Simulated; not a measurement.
# Er2Na6O8, a composed functional: a self-consistent calculation at fixed positions

Program: an electronic-structure code (development build), plane waves with its own PAW datasets. The cell is a slab in vacuum. It was generated, and needn't be a real material.

## Input

Lengths are in Å, energies in eV and positions fractional. Keys for the starting density, mixing and convergence are left out.

```yaml
crystal:
  lattice:
    - [5.776067, 0.0, 0.0]
    - [-1.835175, -7.040588, 0.0]
    - [0.0, 0.0, 21.21343947]
  atoms:
    - { symbol: Er, position: [0.713348, 0.971004, 0.59931062] }
    - { symbol: Er, position: [0.59208, 0.52993, 0.5473951] }
    - { symbol: Na, position: [0.420502, 0.103519, 0.48792904] }
    - { symbol: Na, position: [0.30375, 0.723372, 0.4255551] }
    - { symbol: Na, position: [0.133755, 0.7476, 0.58355896] }
    - { symbol: Na, position: [0.858665, 0.912239, 0.45949567] }
    - { symbol: Na, position: [0.724917, 0.490278, 0.40372818] }
    - { symbol: Na, position: [0.002956, 0.306307, 0.51568302] }
    - { symbol: O, position: [0.512058, 0.85994, 0.50578345] }
    - { symbol: O, position: [0.218145, 0.97297, 0.40068938] }
    - { symbol: O, position: [0.36189, 0.40706, 0.45845467] }
    - { symbol: O, position: [0.675364, 0.24436, 0.57362363] }
    - { symbol: O, position: [0.060717, 0.079315, 0.56219688] }
    - { symbol: O, position: [0.227439, 0.430225, 0.59247463] }
    - { symbol: O, position: [0.839052, 0.250973, 0.43136624] }
    - { symbol: O, position: [0.89251, 0.56574, 0.48280479] }
kpoints:
  mp_grid: { grid: [3, 3, 1], shift: [0.0, 0.0, 0.0] }
magnetization:
  spin_polarized: false
scf:
  occupations: { method: fermi_dirac, width: 0.0168 }
  lower_state_search: "off"
hamiltonian:
  pseudopotentials: { kind: paw }
  xc: { exchange: slater, correlation: vwn5 }
efield:
  axis: 3
  dipole_correction: true
basis:
  ecutwfc: 420
```

## Result

- Free energy: -36960.8551 eV per cell, -2310.0534 eV per atom (its zero depends on the PAW datasets)
- Energy extrapolated to zero smearing: -36960.8101 eV per cell
- Valence electrons: 146
- k-points at the start of the run: 5
- Spin: not polarised

Electrons near each atom are the smooth valence density's integral over a sphere (radii in Å: Er 1.40, Na 1.40, O 0.95). The spheres may overlap, only waves up to 11 Å⁻¹ are summed, and the values aren't ionic charges.

| Atom | Electrons |
|---|---|
| Er 1 | 20.25 |
| Er 2 | 20.09 |
| Na 3 | 8.67 |
| Na 4 | 8.54 |
| Na 5 | 8.27 |
| Na 6 | 8.44 |
| Na 7 | 8.75 |
| Na 8 | 9.10 |
| O 9 | 5.55 |
| O 10 | 5.33 |
| O 11 | 5.39 |
| O 12 | 5.53 |
| O 13 | 5.49 |
| O 14 | 5.38 |
| O 15 | 5.32 |
| O 16 | 5.50 |

Long-wave Fourier components of the smooth valence density, as its integral over the cell times exp(-iG·r), in electrons:

| h k l | d, Å | Re | Im |
|---|---|---|---|
| 0 0 1 | 21.213 | -132 | 12.6 |
| 0 0 2 | 10.607 | 94.2 | -20.7 |
| 0 0 3 | 7.071 | -45.9 | 21.9 |
| 0 1 0 | 7.041 | 0.41 | 1.95 |
| 0 1 1 | 6.682 | 1.46 | 4.81 |
| 0 1 -1 | 6.682 | 1.39 | -6.71 |
| 0 1 2 | 5.866 | -6.24 | -9.75 |
| 0 1 -2 | 5.866 | -5.44 | 6.42 |
| 1 0 0 | 5.589 | -9.89 | 21.2 |
| 1 0 1 | 5.405 | 0.65 | -21.5 |
| 1 0 -1 | 5.405 | 18.1 | -15.7 |
| 0 0 4 | 5.303 | 1.74 | -16.5 |
| 1 -1 0 | 5.040 | 2.82 | 7.31 |
| 0 1 3 | 4.989 | 11.3 | 10.0 |

This state isn't known to be the ground state.
